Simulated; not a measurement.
# Cs2Er2Cd2Te6, PBEsol: a self-consistent calculation at fixed positions

Program: an electronic-structure code (development build), plane waves with its own PAW datasets. The cell is strained, with displaced atoms. It was generated, and needn't be a real material.

## Input

Lengths are in Å, energies in eV and positions fractional. Keys for the starting density, mixing and convergence are left out.

```yaml
crystal:
  lattice:
    - [4.329079, -0.032927, 0.019877]
    - [2.226561, -7.989391, -0.051178]
    - [-0.052138, -0.085109, -11.323309]
  atoms:
    - { symbol: Cs, position: [0.292583, 0.490215, 0.759959] }
    - { symbol: Cs, position: [0.745354, 0.511191, 0.2477] }
    - { symbol: Er, position: [0.982699, 0.998579, 0.508484] }
    - { symbol: Er, position: [0.019301, 0.990943, 0.000429] }
    - { symbol: Cd, position: [0.458871, 0.082021, 0.255339] }
    - { symbol: Cd, position: [0.543481, 0.918769, 0.752553] }
    - { symbol: Te, position: [0.037981, 0.872603, 0.241508] }
    - { symbol: Te, position: [0.938414, 0.132596, 0.742673] }
    - { symbol: Te, position: [0.361753, 0.237459, 0.452042] }
    - { symbol: Te, position: [0.613949, 0.750683, 0.949824] }
    - { symbol: Te, position: [0.634643, 0.755904, 0.55006] }
    - { symbol: Te, position: [0.379251, 0.252213, 0.050475] }
kpoints:
  mp_grid: { grid: [4, 3, 2], shift: [0.5, 0.5, 0.0] }
magnetization:
  spin_polarized: false
scf:
  occupations: { method: fermi_dirac }
  lower_state_search: "off"
hamiltonian:
  pseudopotentials: { kind: paw }
  xc: pbesol
basis:
  ecutwfc: 420
```

## Result

- Free energy: -92904.7118 eV per cell, -7742.0593 eV per atom (its zero depends on the PAW datasets)
- Energy extrapolated to zero smearing: -92904.1154 eV per cell
- Valence electrons: 198
- k-points at the start of the run: 12
- Spin: not polarised

Electrons near each atom are the smooth valence density's integral over a sphere (radii in Å: Cs 1.40, Er 1.40, Cd 1.40, Te 1.40). The spheres may overlap, only waves up to 11 Å⁻¹ are summed, and the values aren't ionic charges.

| Atom | Electrons |
|---|---|
| Cs 1 | 6.70 |
| Cs 2 | 6.69 |
| Er 3 | 20.09 |
| Er 4 | 20.05 |
| Cd 5 | 18.99 |
| Cd 6 | 18.97 |
| Te 7 | 14.28 |
| Te 8 | 14.27 |
| Te 9 | 14.26 |
| Te 10 | 14.28 |
| Te 11 | 14.24 |
| Te 12 | 14.21 |

Long-wave Fourier components of the smooth valence density, as its integral over the cell times exp(-iG·r), in electrons:

| h k l | d, Å | Re | Im |
|---|---|---|---|
| 0 0 1 | 11.322 | 0.36 | 1.23 |
| 0 1 0 | 7.971 | 80.0 | 1.03 |
| 0 1 1 | 6.565 | -16.1 | 3.04 |
| 0 1 -1 | 6.472 | 11.3 | 1.76 |
| 0 0 2 | 5.661 | 7.49 | -2.83 |
| 0 1 2 | 4.649 | 1.78 | -1.07 |
| 0 1 -2 | 4.583 | 1.50 | 3.71 |
| 1 1 0 | 4.194 | -9.88 | 1.53 |
| 1 0 0 | 4.161 | -8.63 | 1.31 |
| 0 2 0 | 3.986 | 11.4 | 1.58 |
| 1 1 -1 | 3.939 | -16.0 | -4.78 |
| 1 1 1 | 3.926 | 22.3 | 0.50 |
| 1 0 -1 | 3.922 | 14.9 | -3.43 |
| 1 0 1 | 3.889 | -18.0 | -5.28 |

This state isn't known to be the ground state.
